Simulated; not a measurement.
# Li2AgIn, r2SCAN: a self-consistent calculation at fixed positions

Program: an electronic-structure code (development build), plane waves with its own PAW datasets. The cell matches entry 1509395 of the Crystallography Open Database, at 1.025 times its volume per atom.

## Input

Lengths are in Å, energies in eV and positions fractional. Keys for the starting density, mixing and convergence are left out.

```yaml
crystal:
  lattice:
    - [0.0, 3.313455, 3.313455]
    - [3.313455, 0.0, 3.313455]
    - [3.313455, 3.313455, 0.0]
  atoms:
    - { symbol: Li, position: [0.25, 0.25, 0.25] }
    - { symbol: Ag, position: [0.75, 0.75, 0.75] }
    - { symbol: In, position: [0.0, 0.0, 0.0] }
    - { symbol: Li, position: [0.5, 0.5, 0.5] }
kpoints:
  mp_grid: { grid: [5, 5, 5], shift: [0.0, 0.0, 0.0] }
magnetization:
  spin_polarized: false
scf:
  occupations: { method: fermi_dirac }
  lower_state_search: "off"
hamiltonian:
  pseudopotentials: { kind: paw }
  xc: r2scan
basis:
  ecutwfc: 500
```

## Result

- Free energy: -13627.2730 eV per cell, -3406.8182 eV per atom (its zero depends on the PAW datasets)
- Energy extrapolated to zero smearing: -13627.2451 eV per cell
- Valence electrons: 38
- k-points at the start of the run: 10
- Spin: not polarised

Electrons near each atom are the smooth valence density's integral over a sphere (radii in Å: Li 1.40, Ag 1.40, In 1.40). The spheres may overlap, only waves up to 11 Å⁻¹ are summed, and the values aren't ionic charges.

| Atom | Electrons |
|---|---|
| Li 1 | 2.64 |
| Ag 2 | 18.09 |
| In 3 | 11.48 |
| Li 4 | 2.61 |

Long-wave Fourier components of the smooth valence density, as its integral over the cell times exp(-iG·r), in electrons:

| h k l | d, Å | Re | Im |
|---|---|---|---|
| 0 0 1 | 3.826 | 6.99 | 12.6 |
| 0 1 0 | 3.826 | 6.99 | 12.6 |
| 1 0 0 | 3.826 | 6.99 | 12.6 |
| 1 1 1 | 3.826 | 6.99 | -12.6 |
| 0 1 1 | 3.313 | -5.30 | 0.00 |
| 1 0 1 | 3.313 | -5.30 | 0.00 |
| 1 1 0 | 3.313 | -5.30 | 0.00 |
| 0 1 -1 | 2.343 | 19.1 | 0.00 |
| 1 0 -1 | 2.343 | 19.1 | 0.00 |
| 1 1 2 | 2.343 | 19.1 | 0.00 |
| 1 2 1 | 2.343 | 19.1 | 0.00 |
| 1 -1 0 | 2.343 | 19.1 | 0.00 |
| 2 1 1 | 2.343 | 19.1 | 0.00 |
| 0 1 2 | 1.998 | 3.23 | -6.82 |

This state isn't known to be the ground state.
